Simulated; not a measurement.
# Bi4Nd2Au2, r2SCAN: a self-consistent calculation at fixed positions

Program: an electronic-structure code (development build), plane waves with its own PAW datasets. The cell matches entry 1561800 of the Crystallography Open Database, at 0.988 times its volume per atom.

## Input

Lengths are in Å, energies in eV and positions fractional. Keys for the starting density, mixing and convergence are left out.

```yaml
crystal:
  lattice:
    - [4.58266874, 0.0, 0.0]
    - [0.0, 4.58266874, 0.0]
    - [0.0, 0.0, 9.81758608]
  atoms:
    - { symbol: Bi, position: [0.25, 0.25, 0.8174] }
    - { symbol: Bi, position: [0.75, 0.75, 0.1826] }
    - { symbol: Nd, position: [0.75, 0.75, 0.7617] }
    - { symbol: Nd, position: [0.25, 0.25, 0.2383] }
    - { symbol: Bi, position: [0.75, 0.25, 0.5] }
    - { symbol: Bi, position: [0.25, 0.75, 0.5] }
    - { symbol: Au, position: [0.75, 0.25, 0.0] }
    - { symbol: Au, position: [0.25, 0.75, 0.0] }
kpoints:
  mp_grid: { grid: [4, 4, 2], shift: [0.0, 0.0, 0.0] }
magnetization:
  spin_polarized: false
scf:
  occupations: { method: gaussian, width: 0.2884 }
  lower_state_search: standard
hamiltonian:
  pseudopotentials: { kind: paw }
  xc: r2scan
basis:
  ecutwfc: 500
```

## Result

- Free energy: -90661.4235 eV per cell, -11332.6779 eV per atom (its zero depends on the PAW datasets)
- Energy extrapolated to zero smearing: -90661.0305 eV per cell
- Valence electrons: 126
- k-points at the start of the run: 20 (the crystal's symmetry wasn't imposed)
- Spin: not polarised

Electrons near each atom are the smooth valence density's integral over a sphere (radii in Å: Bi 1.40, Nd 1.40, Au 1.40). The spheres may overlap, only waves up to 11 Å⁻¹ are summed, and the values aren't ionic charges.

| Atom | Electrons |
|---|---|
| Bi 1 | 12.98 |
| Bi 2 | 12.98 |
| Nd 3 | 11.53 |
| Nd 4 | 11.53 |
| Bi 5 | 12.91 |
| Bi 6 | 12.91 |
| Au 7 | 17.94 |
| Au 8 | 17.94 |

Long-wave Fourier components of the smooth valence density, as its integral over the cell times exp(-iG·r), in electrons:

| h k l | d, Å | Re | Im |
|---|---|---|---|
| 0 0 1 | 9.818 | 21.6 | 0.00 |
| 0 0 2 | 4.909 | 19.2 | 0.00 |
| 0 1 1 | 4.153 | 1.08 | 0.00 |
| 0 1 -1 | 4.153 | -1.08 | 0.00 |
| 1 0 1 | 4.153 | 1.08 | 0.00 |
| 1 0 -1 | 4.153 | -1.08 | 0.00 |
| 0 1 2 | 3.350 | 11.0 | 0.00 |
| 0 1 -2 | 3.350 | -11.0 | 0.00 |
| 1 0 2 | 3.350 | 11.0 | 0.00 |
| 1 0 -2 | 3.350 | -11.0 | 0.00 |
| 0 0 3 | 3.272 | -11.7 | 0.00 |
| 1 1 0 | 3.240 | 10.9 | 0.00 |
| 1 -1 0 | 3.240 | -10.9 | 0.00 |
| 1 1 1 | 3.077 | 0.12 | 0.00 |

This state isn't known to be the ground state.
